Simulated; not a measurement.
# Ge2Au2Y2Ga, a composed functional: a self-consistent calculation at fixed positions

Program: an electronic-structure code (development build), plane waves with its own PAW datasets. The cell is a crystal's, with a point defect. It was generated, and needn't be a real material.

## Input

Lengths are in Å, energies in eV and positions fractional. Keys for the starting density, mixing and convergence are left out.

```yaml
crystal:
  lattice:
    - [2.338056, 4.042985, -0.011911]
    - [-2.341529, 4.04499, -0.001051]
    - [-0.017998, -0.012403, 7.730833]
  atoms:
    - { symbol: Ge, position: [0.325835, 0.340348, 0.824876] }
    - { symbol: Ge, position: [0.686707, 0.649094, 0.321285] }
    - { symbol: Au, position: [0.343257, 0.336613, 0.257513] }
    - { symbol: Au, position: [0.690189, 0.687522, 0.752382] }
    - { symbol: "Y", position: [0.003617, 0.015939, 0.03178] }
    - { symbol: "Y", position: [0.993339, 0.007274, 0.534531] }
    - { symbol: Ga, position: [0.365557, 0.353846, 0.568992] }
kpoints:
  mp_grid: { grid: [5, 5, 3], shift: [0.5, 0.0, 0.0] }
magnetization:
  spin_polarized: false
scf:
  occupations: { method: fermi_dirac }
  lower_state_search: "off"
hamiltonian:
  pseudopotentials: { kind: paw }
  xc: { exchange: r2scan, correlation: pbe }
basis:
  ecutwfc: 500
```

## Result

- Free energy: -46436.7828 eV per cell, -6633.8261 eV per atom (its zero depends on the PAW datasets)
- Energy extrapolated to zero smearing: -46436.7163 eV per cell
- Valence electrons: 101
- k-points at the start of the run: 38
- Spin: not polarised

Electrons near each atom are the smooth valence density's integral over a sphere (radii in Å: Ge 1.40, Au 1.40, Y 1.40, Ga 1.40). The spheres may overlap, only waves up to 11 Å⁻¹ are summed, and the values aren't ionic charges.

| Atom | Electrons |
|---|---|
| Ge 1 | 13.41 |
| Ge 2 | 12.86 |
| Au 3 | 17.95 |
| Au 4 | 17.89 |
| Y 5 | 8.70 |
| Y 6 | 9.01 |
| Ga 7 | 12.91 |

Long-wave Fourier components of the smooth valence density, as its integral over the cell times exp(-iG·r), in electrons:

| h k l | d, Å | Re | Im |
|---|---|---|---|
| 0 0 1 | 7.731 | -11.3 | 5.15 |
| 0 1 0 | 4.052 | -18.3 | -8.75 |
| 1 0 0 | 4.049 | -15.9 | -5.87 |
| 1 1 0 | 4.044 | -16.2 | 12.5 |
| 0 0 2 | 3.865 | -22.5 | 5.91 |
| 1 0 -1 | 3.595 | 9.23 | -0.71 |
| 0 1 1 | 3.592 | 0.81 | -0.25 |
| 1 1 -1 | 3.588 | 0.84 | 2.25 |
| 0 1 -1 | 3.585 | 10.7 | -0.20 |
| 1 1 1 | 3.579 | 2.46 | -6.65 |
| 1 0 1 | 3.579 | 2.38 | -2.30 |
| 1 0 -2 | 2.804 | 24.2 | 0.69 |
| 0 1 2 | 2.800 | 17.0 | -14.7 |
| 1 1 -2 | 2.799 | 20.5 | 13.7 |

This state isn't known to be the ground state.
